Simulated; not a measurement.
# ZnLu, a composed functional: a self-consistent calculation at fixed positions

Program: an electronic-structure code (development build), plane waves with its own PAW datasets. The cell is a known structure type with other elements put in, then strained and with its atoms displaced. It was generated, and needn't be a real material.

## Input

Lengths are in Å, energies in eV and positions fractional. Keys for the starting density, mixing and convergence are left out.

```yaml
crystal:
  lattice:
    - [3.366298, 0.007519, 0.001241]
    - [0.007519, 3.400586, -0.001012]
    - [0.001241, -0.001012, 3.371559]
  atoms:
    - { symbol: Zn, position: [0.007339, 0.995964, 0.024817] }
    - { symbol: Lu, position: [0.509019, 0.484334, 0.485444] }
kpoints:
  mp_grid: { grid: [5, 5, 5], shift: [0.0, 0.0, 0.0] }
magnetization:
  spin_polarized: false
scf:
  occupations: { method: fermi_dirac }
  lower_state_search: "off"
hamiltonian:
  pseudopotentials: { kind: paw }
  xc:
    exchange: { pbe: { weight: 1.0, kappa: 0.47, mu: 0.1054 } }
    correlation: { pbe: { weight: 1.0, beta: 0.0452 } }
basis:
  ecutwfc: 420
```

## Result

- Free energy: -17852.8640 eV per cell, -8926.4320 eV per atom (its zero depends on the PAW datasets)
- Energy extrapolated to zero smearing: -17852.8294 eV per cell
- Valence electrons: 37
- k-points at the start of the run: 63
- Spin: not polarised

Electrons near each atom are the smooth valence density's integral over a sphere (radii in Å: Zn 1.40, Lu 1.40). The spheres may overlap, only waves up to 11 Å⁻¹ are summed, and the values aren't ionic charges.

| Atom | Electrons |
|---|---|
| Zn 1 | 11.43 |
| Lu 2 | 22.96 |

Long-wave Fourier components of the smooth valence density, as its integral over the cell times exp(-iG·r), in electrons:

| h k l | d, Å | Re | Im |
|---|---|---|---|
| 0 1 0 | 3.401 | -9.26 | -1.58 |
| 0 0 1 | 3.372 | -9.33 | -3.09 |
| 1 0 0 | 3.366 | -9.27 | 0.62 |
| 1 1 0 | 2.398 | 22.0 | 0.46 |
| 0 1 -1 | 2.395 | 21.9 | 1.42 |
| 0 1 1 | 2.393 | 21.6 | 1.82 |
| 1 -1 0 | 2.387 | 21.7 | -2.78 |
| 1 0 1 | 2.383 | 21.7 | -0.95 |
| 1 0 -1 | 2.381 | 21.7 | -1.36 |
| 1 1 1 | 1.954 | -6.13 | -2.72 |
| 1 1 -1 | 1.954 | -6.18 | 1.44 |
| 1 -1 1 | 1.949 | -6.25 | -0.60 |
| 1 -1 -1 | 1.947 | -5.77 | 3.51 |
| 0 2 0 | 1.700 | 15.6 | 2.30 |

This state isn't known to be the ground state.
